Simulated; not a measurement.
# O4I2Bi2Li2, BLYP: a self-consistent calculation at fixed positions

Program: an electronic-structure code (development build), plane waves with its own PAW datasets. The cell is a known structure type with other elements put in, at an estimated volume, with no exact symmetry. It was generated, and needn't be a real material.

## Input

Lengths are in Å, energies in eV and positions fractional. Keys for the starting density, mixing and convergence are left out.

```yaml
crystal:
  lattice:
    - [5.54499289, -0.00663994, 0.18410571]
    - [2.78019272, -6.50789252, 0.16281968]
    - [-0.1771658, 0.05875562, -5.43113375]
  atoms:
    - { symbol: O, position: [0.234781, 0.995345, 0.970464] }
    - { symbol: O, position: [0.767899, 0.980899, 0.483453] }
    - { symbol: O, position: [0.765117, 0.99034, 0.968767] }
    - { symbol: O, position: [0.202649, 0.013717, 0.525062] }
    - { symbol: I, position: [0.701823, 0.540423, 0.70247] }
    - { symbol: I, position: [0.241488, 0.496587, 0.241379] }
    - { symbol: Bi, position: [0.067791, 0.870247, 0.744263] }
    - { symbol: Bi, position: [0.918427, 0.189618, 0.26089] }
    - { symbol: Li, position: [0.404902, 0.203557, 0.739786] }
    - { symbol: Li, position: [0.590581, 0.757754, 0.261018] }
kpoints:
  mp_grid: { grid: [4, 3, 4], shift: [0.0, 0.0, 0.0] }
magnetization:
  spin_polarized: false
scf:
  occupations: { method: tetrahedron }
  lower_state_search: "off"
hamiltonian:
  pseudopotentials: { kind: paw }
  xc: blyp
basis:
  ecutwfc: 420
```

## Result

- Free energy: -42596.5646 eV per cell, -4259.6565 eV per atom (its zero depends on the PAW datasets)
- Valence electrons: 94
- k-points at the start of the run: 26
- Spin: not polarised

Electrons near each atom are the smooth valence density's integral over a sphere (radii in Å: O 0.95, I 1.40, Bi 1.40, Li 1.40). The spheres may overlap, only waves up to 11 Å⁻¹ are summed, and the values aren't ionic charges.

| Atom | Electrons |
|---|---|
| O 1 | 5.71 |
| O 2 | 5.60 |
| O 3 | 5.61 |
| O 4 | 5.76 |
| I 5 | 15.14 |
| I 6 | 15.15 |
| Bi 7 | 13.47 |
| Bi 8 | 12.70 |
| Li 9 | 2.43 |
| Li 10 | 2.38 |

Long-wave Fourier components of the smooth valence density, as its integral over the cell times exp(-iG·r), in electrons:

| h k l | d, Å | Re | Im |
|---|---|---|---|
| 0 1 0 | 6.503 | 7.64 | 1.74 |
| 0 0 1 | 5.421 | -5.04 | 1.75 |
| 1 1 0 | 5.096 | 17.9 | -3.10 |
| 1 0 0 | 5.091 | 16.3 | 0.49 |
| 0 1 -1 | 4.209 | 18.5 | -7.34 |
| 0 1 1 | 4.121 | -13.6 | 6.60 |
| 1 1 -1 | 3.848 | -13.4 | 1.69 |
| 1 0 -1 | 3.812 | 10.4 | -1.07 |
| 1 0 1 | 3.619 | -11.3 | -7.60 |
| 1 1 1 | 3.592 | 10.8 | 6.92 |
| 1 2 0 | 3.416 | 6.48 | 0.20 |
| 1 -1 0 | 3.411 | 12.6 | 2.07 |
| 0 2 0 | 3.252 | 29.0 | -1.79 |
| 1 2 -1 | 2.968 | 35.6 | -8.73 |

This state isn't known to be the ground state.
